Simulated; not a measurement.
# Bi2Sb2O8, PBE: a self-consistent calculation at fixed positions

Program: an electronic-structure code (development build), plane waves with its own PAW datasets. The cell is disordered. It was generated, and needn't be a real material.

## Input

Lengths are in Å, energies in eV and positions fractional. Keys for the starting density, mixing and convergence are left out.

```yaml
crystal:
  lattice:
    - [5.083527, 0.224353, -0.927588]
    - [-0.678858, 6.55641, 0.373135]
    - [-0.728572, -0.549657, 4.954327]
  atoms:
    - { symbol: Bi, position: [0.111202, 0.271861, 0.543722] }
    - { symbol: Bi, position: [0.715808, 0.9408, 0.153798] }
    - { symbol: Sb, position: [0.388865, 0.883886, 0.510281] }
    - { symbol: Sb, position: [0.12066, 0.929436, 0.906802] }
    - { symbol: O, position: [0.022003, 0.61235, 0.357644] }
    - { symbol: O, position: [0.483777, 0.606123, 0.200943] }
    - { symbol: O, position: [0.42612, 0.197786, 0.268373] }
    - { symbol: O, position: [0.693892, 0.379922, 0.183719] }
    - { symbol: O, position: [0.308774, 0.618862, 0.805858] }
    - { symbol: O, position: [0.624427, 0.275908, 0.750354] }
    - { symbol: O, position: [0.491892, 0.518575, 0.559478] }
    - { symbol: O, position: [0.791162, 0.697719, 0.560825] }
kpoints:
  mp_grid: { grid: [4, 3, 4], shift: [0.0, 0.0, 0.0] }
magnetization:
  spin_polarized: false
scf:
  occupations: { method: gaussian, width: 0.1062 }
  lower_state_search: "off"
hamiltonian:
  pseudopotentials: { kind: paw }
  xc: pbe
basis:
  ecutwfc: 420
```

## Result

- Free energy: -42271.1020 eV per cell, -3522.5918 eV per atom (its zero depends on the PAW datasets)
- Energy extrapolated to zero smearing: -42271.0827 eV per cell
- Valence electrons: 108
- k-points at the start of the run: 26
- Spin: not polarised

Electrons near each atom are the smooth valence density's integral over a sphere (radii in Å: Bi 1.40, Sb 1.40, O 0.95). The spheres may overlap, only waves up to 11 Å⁻¹ are summed, and the values aren't ionic charges.

| Atom | Electrons |
|---|---|
| Bi 1 | 12.65 |
| Bi 2 | 12.87 |
| Sb 3 | 13.09 |
| Sb 4 | 13.20 |
| O 5 | 5.38 |
| O 6 | 5.33 |
| O 7 | 5.44 |
| O 8 | 5.25 |
| O 9 | 5.40 |
| O 10 | 5.32 |
| O 11 | 5.33 |
| O 12 | 5.40 |

Long-wave Fourier components of the smooth valence density, as the integral over the cell of the density times exp(-iG·r), in electrons:

| h k l | d, Å | Re | Im |
|---|---|---|---|
| 0 1 0 | 6.573 | 8.19 | 8.45 |
| 1 0 0 | 4.877 | -10.4 | -6.93 |
| 0 0 1 | 4.758 | -14.3 | -3.99 |
| 1 0 -1 | 4.150 | -10.6 | 1.28 |
| 1 -1 0 | 4.086 | 2.39 | -1.53 |
| 0 1 -1 | 3.976 | 10.8 | 3.09 |
| 1 1 0 | 3.767 | 5.94 | -5.12 |
| 0 1 1 | 3.743 | 10.6 | 2.04 |
| 1 -1 -1 | 3.537 | -0.23 | -6.89 |
| 1 1 -1 | 3.483 | 12.0 | 0.90 |
| 0 2 0 | 3.287 | 0.49 | 10.7 |
| 1 0 1 | 2.957 | 14.7 | 12.9 |
| 1 -2 0 | 2.840 | -0.67 | 0.23 |
| 1 -1 1 | 2.793 | 5.00 | -3.61 |

This state isn't known to be the ground state.
